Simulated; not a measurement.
# La2Pd2K2O6, a composed functional +U: a self-consistent calculation at fixed positions

Program: an electronic-structure code (development build), plane waves with its own PAW datasets. The cell is strained, with displaced atoms. It was generated, and needn't be a real material.

## Input

Lengths are in Å, energies in eV and positions fractional. Keys for the starting density, mixing and convergence are left out.

```yaml
crystal:
  lattice:
    - [-0.025063, 4.093642, -0.033049]
    - [6.899199, -2.089043, -0.055543]
    - [2.136213, 0.046825, -7.180507]
  atoms:
    - { symbol: La, position: [0.601594, 0.298417, 0.904762] }
    - { symbol: La, position: [0.297782, 0.669905, 0.085456] }
    - { symbol: Pd, position: [0.01995, 0.005601, 0.217306] }
    - { symbol: Pd, position: [0.996504, 0.982171, 0.777656] }
    - { symbol: K, position: [0.359411, 0.70072, 0.545792] }
    - { symbol: K, position: [0.71692, 0.309184, 0.406687] }
    - { symbol: O, position: [0.834239, 0.655612, 0.888892] }
    - { symbol: O, position: [0.132967, 0.302837, 0.146327] }
    - { symbol: O, position: [0.491639, 0.003428, 0.813642] }
    - { symbol: O, position: [0.501856, 0.024504, 0.170169] }
    - { symbol: O, position: [0.154448, 0.27017, 0.720442] }
    - { symbol: O, position: [0.889754, 0.693011, 0.264047] }
kpoints:
  mp_grid: { grid: [5, 3, 3], shift: [0.5, 0.5, 0.5] }
magnetization:
  spin_polarized: false
scf:
  occupations: { method: fermi_dirac }
  lower_state_search: "off"
hamiltonian:
  pseudopotentials: { kind: paw }
  xc: { exchange: r2scan, correlation: pbe }
  hubbard:
    projectors: all-electron-ortho-atomic
    sites: [{ species: Pd, l: d, u: 3.73, j: 0.61 }]
basis:
  ecutwfc: 500
```

## Result

- Free energy: -33002.0242 eV per cell, -2750.1687 eV per atom (its zero depends on the PAW datasets)
- Energy extrapolated to zero smearing: -33002.0241 eV per cell
- Valence electrons: 112
- k-points at the start of the run: 23
- Spin: not polarised

Electrons near each atom are the smooth valence density's integral over a sphere (radii in Å: La 1.40, Pd 1.40, K 1.40, O 0.95). The spheres may overlap, only waves up to 11 Å⁻¹ are summed, and the values aren't ionic charges.

| Atom | Electrons |
|---|---|
| La 1 | 8.32 |
| La 2 | 8.27 |
| Pd 3 | 17.60 |
| Pd 4 | 17.59 |
| K 5 | 7.84 |
| K 6 | 7.89 |
| O 7 | 5.68 |
| O 8 | 5.70 |
| O 9 | 5.71 |
| O 10 | 5.72 |
| O 11 | 5.74 |
| O 12 | 5.72 |

Eigenvalues of the Hubbard occupation matrices (for one spin):

- Pd 3 4d: 0.49 0.95 0.98 0.99 0.99
- Pd 4 4d: 0.48 0.95 0.99 0.99 0.99

Long-wave Fourier components of the smooth valence density, as its integral over the cell times exp(-iG·r), in electrons:

| h k l | d, Å | Re | Im |
|---|---|---|---|
| 0 0 1 | 7.157 | 18.6 | -2.30 |
| 0 1 0 | 6.580 | 24.2 | -1.31 |
| 0 1 1 | 5.766 | 9.32 | 1.92 |
| 0 1 -1 | 4.258 | 4.58 | -2.69 |
| 1 -1 0 | 3.927 | 13.0 | -4.81 |
| 1 0 0 | 3.890 | 18.5 | -2.69 |
| 0 1 2 | 3.625 | -28.0 | 1.55 |
| 0 0 2 | 3.579 | -28.8 | 0.28 |
| 1 0 1 | 3.576 | 3.41 | -5.06 |
| 1 -1 -1 | 3.553 | 5.74 | -8.80 |
| 0 2 1 | 3.393 | 4.02 | -2.19 |
| 1 -1 1 | 3.342 | 4.74 | -0.74 |
| 0 2 0 | 3.290 | 4.99 | -3.92 |
| 1 0 -1 | 3.279 | 3.07 | 3.10 |

This state isn't known to be the ground state.
